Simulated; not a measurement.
# Tb4Ge8Pt4, PBE: a self-consistent calculation at fixed positions

Program: an electronic-structure code (development build), plane waves with its own PAW datasets. The cell is strained, with displaced atoms. It was generated, and needn't be a real material.

## Input

Lengths are in Å, energies in eV and positions fractional. Keys for the starting density, mixing and convergence are left out.

```yaml
crystal:
  lattice:
    - [-0.061129, 0.031804, 8.929954]
    - [4.42063, -0.011993, -0.030396]
    - [2.218294, 8.429345, -4.450392]
  atoms:
    - { symbol: Tb, position: [0.706483, 0.777835, 0.406601] }
    - { symbol: Tb, position: [0.333916, 0.24177, 0.657877] }
    - { symbol: Ge, position: [0.0956, 0.470398, 0.18841] }
    - { symbol: Ge, position: [0.926269, 0.568458, 0.847986] }
    - { symbol: Ge, position: [0.658047, 0.147245, 0.613872] }
    - { symbol: Ge, position: [0.050871, 0.849273, 0.412561] }
    - { symbol: Ge, position: [0.351332, 0.767636, 0.416841] }
    - { symbol: Ge, position: [0.941194, 0.250322, 0.593925] }
    - { symbol: Ge, position: [0.527129, 0.467883, 0.113359] }
    - { symbol: Ge, position: [0.412325, 0.607067, 0.84996] }
    - { symbol: Tb, position: [0.185875, 0.035452, 0.974907] }
    - { symbol: Tb, position: [0.743349, 0.970909, 0.054629] }
    - { symbol: Pt, position: [0.410455, 0.389988, 0.316227] }
    - { symbol: Pt, position: [0.083606, 0.608585, 0.738262] }
    - { symbol: Pt, position: [0.582877, 0.676462, 0.704976] }
    - { symbol: Pt, position: [0.881644, 0.360493, 0.288401] }
kpoints:
  mp_grid: { grid: [3, 4, 2], shift: [0.5, 0.5, 0.5] }
magnetization:
  spin_polarized: false
scf:
  occupations: { method: fermi_dirac }
  lower_state_search: "off"
hamiltonian:
  pseudopotentials: { kind: paw }
  xc: pbe
basis:
  ecutwfc: 420
```

## Result

- Free energy: -124215.4165 eV per cell, -7763.4635 eV per atom (its zero depends on the PAW datasets)
- Energy extrapolated to zero smearing: -124213.7280 eV per cell
- Valence electrons: 260
- k-points at the start of the run: 12
- Spin: not polarised

Electrons near each atom are the smooth valence density's integral over a sphere (radii in Å: Tb 1.40, Ge 1.40, Pt 1.40). The spheres may overlap, only waves up to 11 Å⁻¹ are summed, and the values aren't ionic charges.

| Atom | Electrons |
|---|---|
| Tb 1 | 16.92 |
| Tb 2 | 17.00 |
| Ge 3 | 12.90 |
| Ge 4 | 13.41 |
| Ge 5 | 13.13 |
| Ge 6 | 12.94 |
| Ge 7 | 13.17 |
| Ge 8 | 13.18 |
| Ge 9 | 13.12 |
| Ge 10 | 13.38 |
| Tb 11 | 16.86 |
| Tb 12 | 16.83 |
| Pt 13 | 17.14 |
| Pt 14 | 17.43 |
| Pt 15 | 17.20 |
| Pt 16 | 17.11 |

Long-wave Fourier components of the smooth valence density, as its integral over the cell times exp(-iG·r), in electrons:

| h k l | d, Å | Re | Im |
|---|---|---|---|
| 0 0 1 | 8.451 | -20.4 | 6.16 |
| 1 0 0 | 7.918 | -1.10 | 0.31 |
| 1 0 -1 | 7.872 | -5.16 | -3.83 |
| 1 0 1 | 4.780 | 14.7 | -9.53 |
| 1 0 -2 | 4.750 | -16.5 | -2.72 |
| 2 0 -1 | 4.465 | -18.1 | -23.2 |
| 0 1 0 | 4.282 | -32.2 | 8.45 |
| 0 1 1 | 4.271 | -10.2 | 1.17 |
| 0 0 2 | 4.226 | -19.5 | 3.18 |
| 1 -1 -1 | 3.983 | 3.55 | 2.33 |
| 2 0 0 | 3.959 | 13.5 | 2.04 |
| 1 1 0 | 3.940 | -1.73 | 5.46 |
| 2 0 -2 | 3.936 | -1.13 | -13.4 |
| 1 -1 0 | 3.614 | 9.53 | 17.2 |

This state isn't known to be the ground state.
